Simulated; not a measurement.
# Co2SmB2, PBEsol: a self-consistent calculation at fixed positions

Program: an electronic-structure code (development build), plane waves with its own PAW datasets. The cell matches entry 1511006 of the Crystallography Open Database, at 1.021 times its volume per atom.

## Input

Lengths are in Å, energies in eV and positions fractional. Keys for the starting density, mixing and convergence are left out.

```yaml
crystal:
  lattice:
    - [-1.79373388, 1.79373388, 4.84806547]
    - [1.79373388, -1.79373388, 4.84806547]
    - [1.79373388, 1.79373388, -4.84806547]
  atoms:
    - { symbol: Co, position: [0.75, 0.25, 0.5] }
    - { symbol: Co, position: [0.25, 0.75, 0.5] }
    - { symbol: Sm, position: [0.0, 0.0, 0.0] }
    - { symbol: B, position: [0.375, 0.375, 0.0] }
    - { symbol: B, position: [0.625, 0.625, 0.0] }
kpoints:
  mp_grid: { grid: [5, 5, 7], shift: [0.0, 0.0, 0.0] }
magnetization:
  spin_polarized: true
scf:
  occupations: { method: fermi_dirac }
hamiltonian:
  pseudopotentials: { kind: paw }
  xc: pbesol
basis:
  ecutwfc: 420
```

## Result

- Free energy: -18637.6294 eV per cell, -3727.5259 eV per atom (its zero depends on the PAW datasets)
- Energy extrapolated to zero smearing: -18637.4532 eV per cell
- Valence electrons: 56
- k-points at the start of the run: 54
- Spin: collinear
- Total spin moment of the cell: about 5.3 μB

Electrons near each atom are the smooth valence density's integral over a sphere (radii in Å: Co 1.39, Sm 1.40, B 1.15). The spheres may overlap, only waves up to 11 Å⁻¹ are summed, and the values aren't ionic charges. The spin moments are the program's own, from other spheres that don't overlap.

| Atom | Electrons | Spin moment, μB |
|---|---|---|
| Co 1 | 17.09 | -0.14 |
| Co 2 | 17.09 | -0.14 |
| Sm 3 | 13.84 | 5.30 |
| B 4 | 2.71 | 0.00 |
| B 5 | 2.71 | 0.00 |

Long-wave Fourier components of the smooth valence density, as its integral over the cell times exp(-iG·r), in electrons:

| h k l | d, Å | Re | Im |
|---|---|---|---|
| 1 1 -1 | 4.848 | -17.8 | 0.00 |
| 0 1 0 | 3.365 | 7.41 | 0.00 |
| 0 1 -1 | 3.365 | 7.41 | 0.00 |
| 1 0 0 | 3.365 | 7.41 | 0.00 |
| 1 0 -1 | 3.365 | 7.41 | 0.00 |
| 0 0 1 | 2.537 | -13.6 | 0.00 |
| 1 -1 0 | 2.537 | -13.6 | 0.00 |
| 2 2 -2 | 2.424 | 27.1 | 0.00 |
| 1 2 -2 | 2.401 | 7.94 | 0.00 |
| 1 2 -1 | 2.401 | 7.94 | 0.00 |
| 2 1 -2 | 2.401 | 7.94 | 0.00 |
| 2 1 -1 | 2.401 | 7.94 | 0.00 |
| 0 2 -1 | 2.248 | 27.1 | 0.00 |
| 1 1 0 | 2.248 | 27.1 | 0.00 |

This state isn't known to be the ground state. An open f shell has many self-consistent states, and a run often ends in a higher one.
